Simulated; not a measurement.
# Hg4S2O8, r2SCAN: a self-consistent calculation at fixed positions

Program: an electronic-structure code (development build), plane waves with its own PAW datasets. The cell is strained, with displaced atoms. It was generated, and needn't be a real material.

## Input

Lengths are in Å, energies in eV and positions fractional. Keys for the starting density, mixing and convergence are left out.

```yaml
crystal:
  lattice:
    - [6.287694, -0.012045, -0.000645]
    - [-0.008499, 4.437268, 0.003093]
    - [-0.248546, 0.006311, 8.369113]
  atoms:
    - { symbol: Hg, position: [0.202005, 0.036505, 0.984235] }
    - { symbol: Hg, position: [0.806983, 0.047806, 0.524038] }
    - { symbol: Hg, position: [0.827062, 0.93788, 0.032337] }
    - { symbol: Hg, position: [0.204688, 0.943693, 0.499589] }
    - { symbol: S, position: [0.495262, 0.553235, 0.264621] }
    - { symbol: S, position: [0.495571, 0.434364, 0.754313] }
    - { symbol: O, position: [0.715134, 0.41377, 0.270099] }
    - { symbol: O, position: [0.307723, 0.393136, 0.256143] }
    - { symbol: O, position: [0.308778, 0.583646, 0.732822] }
    - { symbol: O, position: [0.685732, 0.628794, 0.76129] }
    - { symbol: O, position: [0.518828, 0.75126, 0.0905] }
    - { symbol: O, position: [0.505583, 0.808444, 0.40749] }
    - { symbol: O, position: [0.480984, 0.257277, 0.889021] }
    - { symbol: O, position: [0.517428, 0.211184, 0.608231] }
kpoints:
  mp_grid: { grid: [3, 4, 2], shift: [0.5, 0.5, 0.0] }
magnetization:
  spin_polarized: false
scf:
  occupations: { method: fermi_dirac }
  lower_state_search: "off"
hamiltonian:
  pseudopotentials: { kind: paw }
  xc: r2scan
basis:
  ecutwfc: 500
```

## Result

- Free energy: -61663.0419 eV per cell, -4404.5030 eV per atom (its zero depends on the PAW datasets)
- Energy extrapolated to zero smearing: -61663.0419 eV per cell
- Valence electrons: 140
- k-points at the start of the run: 12
- Spin: not polarised

Electrons near each atom are the smooth valence density's integral over a sphere (radii in Å: Hg 1.40, S 1.32, O 0.95). The spheres may overlap, only waves up to 11 Å⁻¹ are summed, and the values aren't ionic charges.

| Atom | Electrons |
|---|---|
| Hg 1 | 18.58 |
| Hg 2 | 18.59 |
| Hg 3 | 18.57 |
| Hg 4 | 18.58 |
| S 5 | 8.97 |
| S 6 | 10.96 |
| O 7 | 5.84 |
| O 8 | 6.05 |
| O 9 | 6.15 |
| O 10 | 5.94 |
| O 11 | 5.71 |
| O 12 | 5.78 |
| O 13 | 6.15 |
| O 14 | 5.89 |

Long-wave Fourier components of the smooth valence density, as the integral over the cell of the density times exp(-iG·r), in electrons:

| h k l | d, Å | Re | Im |
|---|---|---|---|
| 0 0 1 | 8.369 | -1.86 | 2.01 |
| 1 0 0 | 6.285 | -14.4 | -0.85 |
| 1 0 -1 | 5.099 | -0.30 | 1.29 |
| 1 0 1 | 4.955 | 5.44 | -3.18 |
| 0 1 0 | 4.437 | 39.1 | 3.26 |
| 0 0 2 | 4.184 | 38.2 | -5.35 |
| 0 1 1 | 3.923 | 2.49 | 2.69 |
| 0 1 -1 | 3.918 | -5.78 | 1.23 |
| 1 -1 0 | 3.631 | 28.4 | -2.23 |
| 1 1 0 | 3.618 | 25.6 | 0.19 |
| 1 0 -2 | 3.532 | 14.8 | 1.99 |
| 1 0 2 | 3.436 | 35.1 | -6.46 |
| 1 -1 -1 | 3.354 | 12.5 | -3.05 |
| 1 1 -1 | 3.341 | -5.78 | -2.24 |

This state isn't known to be the ground state.
